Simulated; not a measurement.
# V6Si2N, r2SCAN: a self-consistent calculation at fixed positions

Program: an electronic-structure code (development build), plane waves with its own PAW datasets. The cell is a crystal's, with a point defect. It was generated, and needn't be a real material.

## Input

Lengths are in Å, energies in eV and positions fractional. Keys for the starting density, mixing and convergence are left out.

```yaml
crystal:
  lattice:
    - [5.004753, 0.03005, 0.062384]
    - [0.03005, 4.96015, -0.002211]
    - [0.062384, -0.002211, 4.989077]
  atoms:
    - { symbol: V, position: [0.258006, 0.988999, 0.505124] }
    - { symbol: V, position: [0.520947, 0.741551, 0.017689] }
    - { symbol: V, position: [0.763888, 0.978928, 0.49572] }
    - { symbol: V, position: [0.498009, 0.23909, 0.00214] }
    - { symbol: V, position: [0.012111, 0.485925, 0.747096] }
    - { symbol: V, position: [0.000704, 0.527402, 0.2569] }
    - { symbol: Si, position: [0.006307, 0.989751, 0.996764] }
    - { symbol: Si, position: [0.517424, 0.502415, 0.50208] }
    - { symbol: "N", position: [0.502359, 0.25582, 0.349669] }
kpoints:
  mp_grid: { grid: [4, 4, 4], shift: [0.5, 0.5, 0.0] }
magnetization:
  spin_polarized: false
scf:
  occupations: { method: fermi_dirac, width: 0.0182 }
  lower_state_search: "off"
hamiltonian:
  pseudopotentials: { kind: paw }
  xc: r2scan
basis:
  ecutwfc: 500
```

## Result

- Free energy: -19165.6403 eV per cell, -2129.5156 eV per atom (its zero depends on the PAW datasets)
- Energy extrapolated to zero smearing: -19165.6348 eV per cell
- Valence electrons: 91
- k-points at the start of the run: 32
- Spin: not polarised

Electrons near each atom are the smooth valence density's integral over a sphere (radii in Å: V 1.40, Si 1.40, N 1.02). The spheres may overlap, only waves up to 11 Å⁻¹ are summed, and the values aren't ionic charges.

| Atom | Electrons |
|---|---|
| V 1 | 12.43 |
| V 2 | 12.19 |
| V 3 | 12.38 |
| V 4 | 12.86 |
| V 5 | 12.16 |
| V 6 | 12.19 |
| Si 7 | 3.41 |
| Si 8 | 5.12 |
| N 9 | 5.60 |

Long-wave Fourier components of the smooth valence density, as its integral over the cell times exp(-iG·r), in electrons:

| h k l | d, Å | Re | Im |
|---|---|---|---|
| 1 0 0 | 5.003 | -3.81 | 0.64 |
| 0 0 1 | 4.988 | -3.26 | -4.63 |
| 0 1 0 | 4.960 | 0.09 | -0.91 |
| 1 0 1 | 3.577 | -12.7 | 5.06 |
| 1 1 0 | 3.544 | -16.8 | 5.14 |
| 0 1 -1 | 3.519 | -14.8 | 0.19 |
| 0 1 1 | 3.515 | -14.2 | 0.35 |
| 1 -1 0 | 3.501 | -12.9 | -4.43 |
| 1 0 -1 | 3.489 | -15.4 | -3.28 |
| 1 1 1 | 2.912 | 3.27 | -1.93 |
| 1 -1 1 | 2.891 | -3.56 | 1.63 |
| 1 1 -1 | 2.866 | -4.66 | -1.61 |
| 1 -1 -1 | 2.841 | 4.77 | 2.18 |
| 2 0 0 | 2.502 | 18.3 | -1.10 |

This state isn't known to be the ground state.
